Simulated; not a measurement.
# CdY, PBE: a self-consistent calculation at fixed positions

Program: an electronic-structure code (development build), plane waves with its own PAW datasets. The cell is a known structure type with other elements put in, at an estimated volume, with no exact symmetry. It was generated, and needn't be a real material.

## Input

Lengths are in Å, energies in eV and positions fractional. Keys for the starting density, mixing and convergence are left out.

```yaml
crystal:
  lattice:
    - [3.69351764, 0.02440319, -0.02171093]
    - [0.02440319, 3.7094278, -0.00117923]
    - [-0.02171093, -0.00117923, 3.70183384]
  atoms:
    - { symbol: Cd, position: [0.06633, 0.027193, 3.3e-05] }
    - { symbol: "Y", position: [0.471583, 0.526286, 0.480509] }
kpoints:
  mp_grid: { grid: [5, 5, 5], shift: [0.5, 0.0, 0.0] }
magnetization:
  spin_polarized: false
scf:
  occupations: { method: fermi_dirac }
  lower_state_search: "off"
hamiltonian:
  pseudopotentials: { kind: paw }
  xc: pbe
basis:
  ecutwfc: 420
```

## Result

- Free energy: -12103.6521 eV per cell, -6051.8260 eV per atom (its zero depends on the PAW datasets)
- Energy extrapolated to zero smearing: -12103.6180 eV per cell
- Valence electrons: 31
- k-points at the start of the run: 63
- Spin: not polarised

Electrons near each atom are the smooth valence density's integral over a sphere (radii in Å: Cd 1.40, Y 1.40). The spheres may overlap, only waves up to 11 Å⁻¹ are summed, and the values aren't ionic charges.

| Atom | Electrons |
|---|---|
| Cd 1 | 18.88 |
| Y 2 | 8.86 |

Long-wave Fourier components of the smooth valence density, as the integral over the cell of the density times exp(-iG·r), in electrons:

| h k l | d, Å | Re | Im |
|---|---|---|---|
| 0 1 0 | 3.709 | 8.66 | -1.53 |
| 0 0 1 | 3.702 | 8.84 | -0.80 |
| 1 0 0 | 3.693 | 7.59 | -7.35 |
| 1 1 0 | 2.635 | 14.5 | -6.70 |
| 1 0 -1 | 2.630 | 15.5 | -4.68 |
| 0 1 -1 | 2.621 | 16.2 | -3.30 |
| 0 1 1 | 2.619 | 16.3 | -2.25 |
| 1 -1 0 | 2.600 | 15.8 | -1.48 |
| 1 0 1 | 2.599 | 15.1 | -3.60 |
| 1 1 -1 | 2.155 | 4.98 | -5.17 |
| 1 1 1 | 2.138 | 4.96 | -5.93 |
| 1 -1 -1 | 2.136 | 6.37 | -3.13 |
| 1 -1 1 | 2.120 | 6.59 | -3.85 |
| 0 2 0 | 1.855 | 10.2 | -3.58 |

This state isn't known to be the ground state.
